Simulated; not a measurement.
# AgO4Fe2, r2SCAN: a self-consistent calculation at fixed positions

Program: an electronic-structure code (development build), plane waves with its own PAW datasets. The cell is a crystal's, with a point defect. It was generated, and needn't be a real material.

## Input

Lengths are in Å, energies in eV and positions fractional. Keys for the starting density, mixing and convergence are left out.

```yaml
crystal:
  lattice:
    - [4.607758, 2.715212, -0.079477]
    - [-1.487584, 2.631493, -0.011168]
    - [1.466278, 0.838567, 6.138393]
  atoms:
    - { symbol: Ag, position: [0.487827, 0.443397, 0.003549] }
    - { symbol: O, position: [0.393067, 0.494552, 0.343308] }
    - { symbol: O, position: [0.897481, 0.99377, 0.324907] }
    - { symbol: O, position: [0.115233, 0.977018, 0.656127] }
    - { symbol: O, position: [0.586275, 0.562608, 0.680825] }
    - { symbol: Fe, position: [0.016396, 0.489185, 0.498003] }
    - { symbol: Fe, position: [0.500571, 0.968819, 0.499529] }
kpoints:
  mp_grid: { grid: [4, 6, 3], shift: [0.0, 0.0, 0.5] }
magnetization:
  spin_polarized: false
scf:
  occupations: { method: fermi_dirac }
  lower_state_search: "off"
hamiltonian:
  pseudopotentials: { kind: paw }
  xc: r2scan
total_charge: -1
basis:
  ecutwfc: 500
```

## Result

- Free energy: -18836.7844 eV per cell, -2690.9692 eV per atom (its zero depends on the PAW datasets)
- Energy extrapolated to zero smearing: -18836.6200 eV per cell
- Valence electrons: 76
- k-points at the start of the run: 38
- Spin: not polarised

Electrons near each atom are the smooth valence density's integral over a sphere (radii in Å: Ag 1.40, O 0.95, Fe 1.40). The spheres may overlap, only waves up to 11 Å⁻¹ are summed, and the values aren't ionic charges.

| Atom | Electrons |
|---|---|
| Ag 1 | 18.17 |
| O 2 | 5.73 |
| O 3 | 5.59 |
| O 4 | 5.66 |
| O 5 | 5.72 |
| Fe 6 | 16.05 |
| Fe 7 | 16.34 |

Long-wave Fourier components of the smooth valence density, as its integral over the cell times exp(-iG·r), in electrons:

| h k l | d, Å | Re | Im |
|---|---|---|---|
| 0 0 1 | 6.163 | -23.2 | -0.54 |
| 1 0 0 | 5.177 | -16.7 | -3.54 |
| 1 0 1 | 4.569 | -14.9 | 0.36 |
| 1 0 -1 | 3.549 | -14.3 | 2.13 |
| 0 0 2 | 3.081 | 26.7 | -0.04 |
| 0 1 0 | 3.022 | -11.7 | -0.53 |
| 1 0 2 | 2.999 | -12.9 | -2.70 |
| 0 1 -1 | 2.721 | -9.04 | -6.49 |
| 0 1 1 | 2.706 | -13.0 | -6.36 |
| 2 0 1 | 2.634 | 1.87 | 3.71 |
| 1 1 0 | 2.632 | 1.65 | 2.82 |
| 1 -1 0 | 2.588 | 3.50 | 1.77 |
| 2 0 0 | 2.588 | 36.0 | -0.25 |
| 1 1 1 | 2.534 | 33.5 | 5.76 |

This state isn't known to be the ground state.
